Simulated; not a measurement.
# B4P2Fe9Ni, r2SCAN: a self-consistent calculation at fixed positions

Program: an electronic-structure code (development build), plane waves with its own PAW datasets. The cell is a crystal's, with a point defect. It was generated, and needn't be a real material.

## Input

Lengths are in Å, energies in eV and positions fractional. Keys for the starting density, mixing and convergence are left out.

```yaml
crystal:
  lattice:
    - [0.124806, 5.350905, 0.043764]
    - [5.29113, 0.124806, -0.049421]
    - [2.75454, 2.696614, -5.02762]
  atoms:
    - { symbol: B, position: [0.879168, 0.378689, 0.001353] }
    - { symbol: B, position: [0.38109, 0.124798, 0.992379] }
    - { symbol: B, position: [0.122636, 0.620163, 0.001822] }
    - { symbol: B, position: [0.620905, 0.879339, 0.995935] }
    - { symbol: P, position: [0.254558, 0.241364, 0.492588] }
    - { symbol: P, position: [0.745834, 0.75587, 0.4986] }
    - { symbol: Fe, position: [0.007646, 0.999342, 0.000294] }
    - { symbol: Fe, position: [0.494671, 0.499095, 0.004912] }
    - { symbol: Fe, position: [0.810914, 0.306307, 0.722939] }
    - { symbol: Fe, position: [0.318239, 0.476431, 0.712844] }
    - { symbol: Fe, position: [0.473825, 0.974693, 0.71798] }
    - { symbol: Fe, position: [0.97036, 0.798665, 0.728247] }
    - { symbol: Fe, position: [0.690377, 0.532245, 0.28568] }
    - { symbol: Fe, position: [0.192917, 0.685384, 0.280357] }
    - { symbol: Ni, position: [0.033067, 0.205491, 0.272688] }
    - { symbol: Fe, position: [0.522199, 0.030722, 0.280329] }
kpoints:
  mp_grid: { grid: [4, 4, 4], shift: [0.5, 0.0, 0.5] }
magnetization:
  spin_polarized: false
scf:
  occupations: { method: gaussian, width: 0.2021 }
  lower_state_search: "off"
hamiltonian:
  pseudopotentials: { kind: paw }
  xc: r2scan
basis:
  ecutwfc: 500
```

## Result

- Free energy: -48362.8016 eV per cell, -3022.6751 eV per atom (its zero depends on the PAW datasets)
- Energy extrapolated to zero smearing: -48362.6165 eV per cell
- Valence electrons: 184
- k-points at the start of the run: 32
- Spin: not polarised

Electrons near each atom are the smooth valence density's integral over a sphere (radii in Å: B 1.15, P 1.39, Fe 1.40, Ni 1.38). The spheres may overlap, only waves up to 11 Å⁻¹ are summed, and the values aren't ionic charges.

| Atom | Electrons |
|---|---|
| B 1 | 3.38 |
| B 2 | 3.44 |
| B 3 | 3.45 |
| B 4 | 3.43 |
| P 5 | 5.77 |
| P 6 | 5.68 |
| Fe 7 | 16.86 |
| Fe 8 | 16.94 |
| Fe 9 | 16.59 |
| Fe 10 | 16.58 |
| Fe 11 | 16.71 |
| Fe 12 | 16.63 |
| Fe 13 | 16.56 |
| Fe 14 | 16.63 |
| Ni 15 | 18.54 |
| Fe 16 | 16.71 |

Long-wave Fourier components of the smooth valence density, as its integral over the cell times exp(-iG·r), in electrons:

| h k l | d, Å | Re | Im |
|---|---|---|---|
| 0 0 1 | 5.024 | 9.25 | -2.57 |
| 1 0 0 | 4.753 | 0.78 | -2.02 |
| 0 1 1 | 4.715 | -1.88 | 0.93 |
| 1 0 1 | 4.686 | -0.29 | -2.54 |
| 0 1 0 | 4.641 | -1.43 | -2.17 |
| 1 1 1 | 3.851 | 0.43 | 1.85 |
| 1 -1 0 | 3.673 | 2.68 | 1.79 |
| 1 1 2 | 3.059 | 22.6 | 0.75 |
| 1 1 0 | 3.054 | 19.1 | -2.16 |
| 1 -1 -1 | 3.001 | 17.8 | 0.77 |
| 1 -1 1 | 2.930 | 23.5 | -2.12 |
| 1 0 -1 | 2.860 | 3.56 | 1.51 |
| 0 1 2 | 2.854 | -0.36 | 2.75 |
| 1 0 2 | 2.817 | -4.03 | 1.37 |

This state isn't known to be the ground state.
